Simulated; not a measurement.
# Bi2N2Re6, PBEsol: a self-consistent calculation at fixed positions

Program: an electronic-structure code (development build), plane waves with its own PAW datasets. The cell is a known structure type with other elements put in, at an estimated volume. It was generated, and needn't be a real material.

## Input

Lengths are in Å, energies in eV and positions fractional. Keys for the starting density, mixing and convergence are left out.

```yaml
crystal:
  lattice:
    - [5.98111019, 0.0, 0.0]
    - [-2.99055559, 5.17980336, 0.0]
    - [-2.99055559, 1.72660079, 4.96158364]
  atoms:
    - { symbol: Bi, position: [0.0, 0.0, 0.0] }
    - { symbol: Bi, position: [0.5, 0.5, 0.5] }
    - { symbol: "N", position: [0.22288, 0.77712, 0.66864] }
    - { symbol: "N", position: [0.72288, 0.27712, 0.16864] }
    - { symbol: Re, position: [0.40564, 0.06156, 0.86632] }
    - { symbol: Re, position: [0.93844, 0.47776, 0.86632] }
    - { symbol: Re, position: [0.52224, 0.59436, 0.86632] }
    - { symbol: Re, position: [0.43844, 0.09436, 0.36632] }
    - { symbol: Re, position: [0.02224, 0.56156, 0.36632] }
    - { symbol: Re, position: [0.90564, 0.97776, 0.36632] }
kpoints:
  mp_grid: { grid: [4, 4, 4], shift: [0.0, 0.0, 0.5] }
magnetization:
  spin_polarized: false
scf:
  occupations: { method: fermi_dirac }
  lower_state_search: "off"
hamiltonian:
  pseudopotentials: { kind: paw }
  xc: pbesol
basis:
  ecutwfc: 420
```

## Result

- Free energy: -89651.1909 eV per cell, -8965.1191 eV per atom (its zero depends on the PAW datasets)
- Energy extrapolated to zero smearing: -89651.0620 eV per cell
- Valence electrons: 130
- k-points at the start of the run: 10
- Spin: not polarised

Electrons near each atom are the smooth valence density's integral over a sphere (radii in Å: Bi 1.40, N 1.02, Re 1.40). The spheres may overlap, only waves up to 11 Å⁻¹ are summed, and the values aren't ionic charges.

| Atom | Electrons |
|---|---|
| Bi 1 | 13.56 |
| Bi 2 | 13.56 |
| N 3 | 5.03 |
| N 4 | 5.03 |
| Re 5 | 13.86 |
| Re 6 | 13.86 |
| Re 7 | 13.86 |
| Re 8 | 13.86 |
| Re 9 | 13.86 |
| Re 10 | 13.86 |

Long-wave Fourier components of the smooth valence density, as its integral over the cell times exp(-iG·r), in electrons:

| h k l | d, Å | Re | Im |
|---|---|---|---|
| 0 1 1 | 4.252 | 0.07 | -16.6 |
| 1 0 -1 | 4.252 | 0.07 | 16.6 |
| 1 -1 0 | 4.252 | 0.07 | -16.6 |
| 0 1 -1 | 3.022 | 11.5 | 7.52 |
| 1 0 1 | 3.022 | 11.5 | -7.52 |
| 1 -1 -2 | 3.022 | 11.5 | 7.52 |
| 1 1 0 | 2.991 | 4.06 | 0.00 |
| 1 -2 -1 | 2.991 | 4.06 | 0.00 |
| 2 -1 -1 | 2.991 | 4.06 | 0.00 |
| 1 1 1 | 2.561 | 13.9 | -12.4 |
| 1 1 -1 | 2.561 | -13.9 | -12.4 |
| 1 -2 0 | 2.561 | 13.9 | -12.4 |
| 1 -2 -2 | 2.561 | -13.9 | -12.4 |
| 2 -1 0 | 2.561 | -13.9 | 12.4 |

This state isn't known to be the ground state.
